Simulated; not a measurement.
# SmZn, PBE: a self-consistent calculation at fixed positions

Program: an electronic-structure code (development build), plane waves with its own PAW datasets. The cell is a known structure type with other elements put in, then strained and with its atoms displaced. It was generated, and needn't be a real material.

## Input

Lengths are in Å, energies in eV and positions fractional. Keys for the starting density, mixing and convergence are left out.

```yaml
crystal:
  lattice:
    - [3.780839, -0.049876, 0.014815]
    - [-0.049876, 3.735261, -0.028759]
    - [0.014815, -0.028759, 3.745896]
  atoms:
    - { symbol: Sm, position: [0.507957, 0.492689, 0.494053] }
    - { symbol: Zn, position: [0.995111, 0.009297, 0.032131] }
kpoints:
  mp_grid: { grid: [5, 5, 5], shift: [0.0, 0.0, 0.0] }
magnetization:
  spin_polarized: false
scf:
  occupations: { method: fermi_dirac }
  lower_state_search: "off"
hamiltonian:
  pseudopotentials: { kind: paw }
  xc: pbe
basis:
  ecutwfc: 420
```

## Result

- Free energy: -11559.6470 eV per cell, -5779.8235 eV per atom (its zero depends on the PAW datasets)
- Energy extrapolated to zero smearing: -11559.2471 eV per cell
- Valence electrons: 28
- k-points at the start of the run: 63
- Spin: not polarised

Electrons near each atom are the smooth valence density's integral over a sphere (radii in Å: Sm 1.40, Zn 1.40). The spheres may overlap, only waves up to 11 Å⁻¹ are summed, and the values aren't ionic charges.

| Atom | Electrons |
|---|---|
| Sm 1 | 13.67 |
| Zn 2 | 11.15 |

Long-wave Fourier components of the smooth valence density, as its integral over the cell times exp(-iG·r), in electrons:

| h k l | d, Å | Re | Im |
|---|---|---|---|
| 1 0 0 | 3.780 | -0.99 | 0.82 |
| 0 0 1 | 3.745 | -1.15 | -2.30 |
| 0 1 0 | 3.734 | -0.95 | -1.04 |
| 1 -1 0 | 2.692 | 15.6 | -0.03 |
| 1 0 1 | 2.671 | 15.4 | -1.44 |
| 0 1 -1 | 2.665 | 15.4 | 1.19 |
| 1 0 -1 | 2.651 | 15.2 | 1.14 |
| 0 1 1 | 2.624 | 15.0 | -1.37 |
| 1 1 0 | 2.622 | 15.3 | -0.25 |
| 1 -1 1 | 2.203 | 0.68 | -0.41 |
| 1 -1 -1 | 2.169 | 0.54 | 2.73 |
| 1 1 -1 | 2.153 | 0.70 | 1.41 |
| 1 1 1 | 2.143 | 0.65 | -1.72 |
| 2 0 0 | 1.890 | 10.6 | -0.09 |

This state isn't known to be the ground state.
